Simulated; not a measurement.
# TaAl3, r2SCAN: a self-consistent calculation at fixed positions

Program: an electronic-structure code (development build), plane waves with its own PAW datasets. The cell is a slab in vacuum. It was generated, and needn't be a real material.

## Input

Lengths are in Å, energies in eV and positions fractional. Keys for the starting density, mixing and convergence are left out.

```yaml
crystal:
  lattice:
    - [3.743519, 0.0, 0.0]
    - [-0.163137, 3.668697, 0.0]
    - [0.0, 0.0, 19.11019872]
  atoms:
    - { symbol: Ta, position: [0.816645, 0.902596, 0.54638048] }
    - { symbol: Al, position: [0.286214, 0.390379, 0.55521132] }
    - { symbol: Al, position: [0.86975, 0.392334, 0.44478868] }
    - { symbol: Al, position: [0.361938, 0.914211, 0.44532891] }
kpoints:
  mp_grid: { grid: [5, 5, 1], shift: [0.5, 0.5, 0.0] }
magnetization:
  spin_polarized: false
scf:
  occupations: { method: fermi_dirac }
  lower_state_search: "off"
hamiltonian:
  pseudopotentials: { kind: paw }
  xc: r2scan
efield:
  axis: 3
  dipole_correction: true
  amplitude: -0.264
basis:
  ecutwfc: 500
```

## Result

- Free energy: -11562.9776 eV per cell, -2890.7444 eV per atom (its zero depends on the PAW datasets)
- Energy extrapolated to zero smearing: -11562.9632 eV per cell
- Valence electrons: 22
- k-points at the start of the run: 13
- Spin: not polarised

Electrons near each atom are the smooth valence density's integral over a sphere (radii in Å: Ta 1.40, Al 1.40). The spheres may overlap, only waves up to 11 Å⁻¹ are summed, and the values aren't ionic charges.

| Atom | Electrons |
|---|---|
| Ta 1 | 11.38 |
| Al 2 | 2.48 |
| Al 3 | 2.33 |
| Al 4 | 2.33 |

Long-wave Fourier components of the smooth valence density, as its integral over the cell times exp(-iG·r), in electrons:

| h k l | d, Å | Re | Im |
|---|---|---|---|
| 0 0 1 | 19.110 | -20.4 | 2.72 |
| 0 0 2 | 9.555 | 16.0 | -5.06 |
| 0 0 3 | 6.370 | -10.4 | 6.69 |
| 0 0 4 | 4.777 | 5.02 | -7.44 |
| 0 0 5 | 3.822 | -0.81 | 7.29 |
| 1 0 0 | 3.740 | 3.14 | 6.34 |
| 1 0 1 | 3.670 | -4.74 | -5.21 |
| 1 0 -1 | 3.670 | -1.21 | -6.92 |
| 0 1 0 | 3.669 | 5.85 | 3.79 |
| 0 1 1 | 3.603 | -6.70 | -2.07 |
| 0 1 -1 | 3.603 | -4.46 | -5.20 |
| 1 0 2 | 3.483 | 5.82 | 3.68 |
| 1 0 -2 | 3.483 | -0.76 | 6.83 |
| 0 1 2 | 3.425 | 6.88 | 0.26 |

This state isn't known to be the ground state.
